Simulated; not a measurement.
# MnV2O6, r2SCAN +U: a self-consistent calculation at fixed positions

Program: an electronic-structure code (development build), plane waves with its own PAW datasets. The cell matches entry 2002874 of the Crystallography Open Database, at 0.974 times its volume per atom.

## Input

Lengths are in Å, energies in eV and positions fractional. Keys for the starting density, mixing and convergence are left out.

```yaml
crystal:
  lattice:
    - [0.0, 3.504502, 0.0]
    - [4.604429, -1.752251, 0.0]
    - [2.580889, 0.0, -6.187998]
  atoms:
    - { symbol: Mn, position: [0.0, 0.0, 0.0], spin: 4.5 }
    - { symbol: V, position: [0.8094, 0.6188, 0.6476], spin: 2.0 }
    - { symbol: V, position: [0.1906, 0.3812, 0.3524], spin: 2.0 }
    - { symbol: O, position: [0.657, 0.314, 0.8841] }
    - { symbol: O, position: [0.343, 0.686, 0.1159] }
    - { symbol: O, position: [0.9656, 0.9312, 0.7116] }
    - { symbol: O, position: [0.0344, 0.0688, 0.2884] }
    - { symbol: O, position: [0.6939, 0.3878, 0.436] }
    - { symbol: O, position: [0.3061, 0.6122, 0.564] }
kpoints:
  mp_grid: { grid: [6, 4, 3], shift: [0.5, 0.5, 0.0] }
magnetization:
  spin_polarized: true
scf:
  occupations: { method: fermi_dirac, width: 0.0944 }
hamiltonian:
  pseudopotentials: { kind: paw }
  xc: r2scan
  hubbard:
    projectors: all-electron-ortho-atomic
    sites:
      - { species: Mn, l: d, u_eff: 1.89 }
      - { species: V, l: d, u_eff: 1.01 }
    double_counting: amf
basis:
  ecutwfc: 500
```

## Result

- Free energy: -13156.1316 eV per cell, -1461.7924 eV per atom (its zero depends on the PAW datasets)
- Energy extrapolated to zero smearing: -13156.1312 eV per cell
- Valence electrons: 77
- k-points at the start of the run: 36
- Spin: collinear
- Total spin moment of the cell: about 5.0 μB

Electrons near each atom are the smooth valence density's integral over a sphere (radii in Å: Mn 1.40, V 1.40, O 0.95). The spheres may overlap, only waves up to 11 Å⁻¹ are summed, and the values aren't ionic charges. The spin moments are the program's own, from other spheres that don't overlap.

| Atom | Electrons | Spin moment, μB |
|---|---|---|
| Mn 1 | 14.06 | 4.03 |
| V 2 | 14.57 | 0.14 |
| V 3 | 14.57 | 0.14 |
| O 4 | 5.77 | 0.00 |
| O 5 | 5.77 | 0.00 |
| O 6 | 5.78 | -0.01 |
| O 7 | 5.78 | -0.01 |
| O 8 | 5.83 | 0.00 |
| O 9 | 5.83 | 0.00 |

Long-wave Fourier components of the smooth valence density, as its integral over the cell times exp(-iG·r), in electrons:

| h k l | d, Å | Re | Im |
|---|---|---|---|
| 0 0 1 | 6.188 | -4.83 | 0.00 |
| 0 1 1 | 4.376 | 11.5 | 0.00 |
| 0 1 0 | 4.250 | -5.04 | 0.00 |
| 1 0 0 | 3.240 | 17.6 | 0.00 |
| 1 -1 0 | 3.240 | 17.6 | 0.00 |
| 0 1 2 | 3.142 | 26.7 | 0.00 |
| 0 0 2 | 3.094 | 4.98 | 0.00 |
| 1 0 1 | 3.061 | -12.0 | 0.00 |
| 1 -1 -1 | 3.061 | -12.0 | 0.00 |
| 0 1 -1 | 3.005 | 28.4 | 0.00 |
| 1 0 -1 | 2.711 | 18.3 | 0.00 |
| 1 -1 1 | 2.711 | 18.3 | 0.00 |
| 1 0 2 | 2.422 | 0.26 | 0.00 |
| 1 -1 -2 | 2.422 | 0.26 | 0.00 |

This state isn't known to be the ground state.
